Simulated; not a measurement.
# V4P4, a composed functional: a self-consistent calculation at fixed positions

Program: an electronic-structure code (development build), plane waves with its own PAW datasets. The cell is a known structure type with other elements put in, at an estimated volume. It was generated, and needn't be a real material.

## Input

Lengths are in Å, energies in eV and positions fractional. Keys for the starting density, mixing and convergence are left out.

```yaml
crystal:
  lattice:
    - [5.981392, 0.0, 0.0]
    - [0.0, 5.498572, 0.0]
    - [0.0, 0.0, 3.114287]
  atoms:
    - { symbol: V, position: [0.175, 0.0, 0.25] }
    - { symbol: V, position: [0.825, 0.0, 0.75] }
    - { symbol: V, position: [0.675, 0.5, 0.75] }
    - { symbol: V, position: [0.325, 0.5, 0.25] }
    - { symbol: P, position: [0.62, 0.2, 0.25] }
    - { symbol: P, position: [0.38, 0.8, 0.75] }
    - { symbol: P, position: [0.12, 0.3, 0.75] }
    - { symbol: P, position: [0.88, 0.7, 0.25] }
kpoints:
  mp_grid: { grid: [3, 4, 6], shift: [0.0, 0.5, 0.5] }
magnetization:
  spin_polarized: false
scf:
  occupations: { method: gaussian, width: 0.0367 }
  lower_state_search: "off"
hamiltonian:
  pseudopotentials: { kind: paw }
  xc: { exchange: { rpbe: 0.46, slater: 0.54 }, correlation: lyp }
basis:
  ecutwfc: 420
```

## Result

- Free energy: -14435.4091 eV per cell, -1804.4261 eV per atom (its zero depends on the PAW datasets)
- Energy extrapolated to zero smearing: -14435.4090 eV per cell
- Valence electrons: 72
- k-points at the start of the run: 12
- Spin: not polarised

Electrons near each atom are the smooth valence density's integral over a sphere (radii in Å: V 1.40, P 1.39). The spheres may overlap, only waves up to 11 Å⁻¹ are summed, and the values aren't ionic charges.

| Atom | Electrons |
|---|---|
| V 1 | 13.00 |
| V 2 | 13.00 |
| V 3 | 13.00 |
| V 4 | 13.00 |
| P 5 | 5.16 |
| P 6 | 5.16 |
| P 7 | 5.16 |
| P 8 | 5.16 |

Long-wave Fourier components of the smooth valence density, as the integral over the cell of the density times exp(-iG·r), in electrons:

| h k l | d, Å | Re | Im |
|---|---|---|---|
| 1 1 0 | 4.048 | 15.7 | 0.00 |
| 1 -1 0 | 4.048 | 15.7 | 0.00 |
| 2 0 0 | 2.991 | -19.3 | 0.00 |
| 1 0 1 | 2.762 | -23.9 | 0.00 |
| 1 0 -1 | 2.762 | 23.9 | 0.00 |
| 0 2 0 | 2.749 | 26.4 | 0.00 |
| 2 1 0 | 2.627 | -4.88 | 0.00 |
| 2 -1 0 | 2.627 | 4.88 | 0.00 |
| 1 2 0 | 2.498 | 1.80 | 0.00 |
| 1 -2 0 | 2.498 | -1.80 | 0.00 |
| 1 1 1 | 2.468 | 2.89 | 0.00 |
| 1 1 -1 | 2.468 | -2.89 | 0.00 |
| 1 -1 1 | 2.468 | -2.89 | 0.00 |
| 1 -1 -1 | 2.468 | 2.89 | 0.00 |

This state isn't known to be the ground state.
